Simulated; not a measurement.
# O6Co2Lu4, a composed functional: a self-consistent calculation at fixed positions

Program: an electronic-structure code (development build), plane waves with its own PAW datasets. The cell is a crystal's, with a point defect. It was generated, and needn't be a real material.

## Input

Lengths are in Å, energies in eV and positions fractional. Keys for the starting density, mixing and convergence are left out.

```yaml
crystal:
  lattice:
    - [4.903243, 4.505676, 0.019837]
    - [2.397933, -2.195902, -0.013742]
    - [-0.90279, -2.290473, -10.778603]
  atoms:
    - { symbol: O, position: [0.575472, 0.593482, 0.471158] }
    - { symbol: Co, position: [0.116377, 0.741588, 0.506154] }
    - { symbol: Co, position: [0.831628, 0.206193, 0.495932] }
    - { symbol: O, position: [0.342148, 0.144523, 0.519806] }
    - { symbol: O, position: [0.570963, 0.806814, 0.323018] }
    - { symbol: O, position: [0.091315, 0.780938, 0.318762] }
    - { symbol: Lu, position: [0.302243, 0.338859, 0.24441] }
    - { symbol: Lu, position: [0.806466, 0.282537, 0.250707] }
    - { symbol: Lu, position: [0.93048, 0.233633, 0.724619] }
    - { symbol: Lu, position: [0.456284, 0.1887, 0.710989] }
    - { symbol: O, position: [0.68596, 0.742064, 0.660939] }
    - { symbol: O, position: [0.221582, 0.71732, 0.656426] }
kpoints:
  mp_grid: { grid: [3, 6, 2], shift: [0.5, 0.5, 0.0] }
magnetization:
  spin_polarized: false
scf:
  occupations: { method: fermi_dirac }
  lower_state_search: "off"
hamiltonian:
  pseudopotentials: { kind: paw }
  xc: { exchange: { b88: 0.89, pbe: 0.11 }, correlation: lda }
basis:
  ecutwfc: 420
```

## Result

- Free energy: -73165.5110 eV per cell, -6097.1259 eV per atom (its zero depends on the PAW datasets)
- Energy extrapolated to zero smearing: -73165.3276 eV per cell
- Valence electrons: 170
- k-points at the start of the run: 18
- Spin: not polarised

Electrons near each atom are the smooth valence density's integral over a sphere (radii in Å: O 0.95, Co 1.39, Lu 1.40). The spheres may overlap, only waves up to 11 Å⁻¹ are summed, and the values aren't ionic charges.

| Atom | Electrons |
|---|---|
| O 1 | 5.45 |
| Co 2 | 17.50 |
| Co 3 | 16.75 |
| O 4 | 5.59 |
| O 5 | 5.59 |
| O 6 | 5.68 |
| Lu 7 | 22.78 |
| Lu 8 | 22.85 |
| Lu 9 | 22.98 |
| Lu 10 | 23.13 |
| O 11 | 5.68 |
| O 12 | 5.84 |

Long-wave Fourier components of the smooth valence density, as its integral over the cell times exp(-iG·r), in electrons:

| h k l | d, Å | Re | Im |
|---|---|---|---|
| 0 0 1 | 10.767 | -65.1 | -1.86 |
| 1 0 0 | 6.484 | 9.14 | 3.31 |
| 1 0 -1 | 6.161 | -6.56 | 0.06 |
| 0 0 2 | 5.383 | -52.9 | -19.7 |
| 1 0 1 | 5.097 | -10.6 | -2.70 |
| 1 0 -2 | 4.655 | 15.6 | -5.30 |
| 1 0 2 | 3.768 | 5.71 | 1.35 |
| 0 0 3 | 3.589 | 3.24 | 10.5 |
| 1 0 -3 | 3.467 | -23.9 | -0.36 |
| 2 0 -1 | 3.304 | 3.99 | -40.0 |
| 2 0 0 | 3.242 | -8.16 | 31.8 |
| 0 1 0 | 3.222 | -1.15 | -49.4 |
| 0 1 1 | 3.179 | -3.22 | 17.3 |
| 2 0 -2 | 3.081 | -12.4 | -38.2 |

This state isn't known to be the ground state.
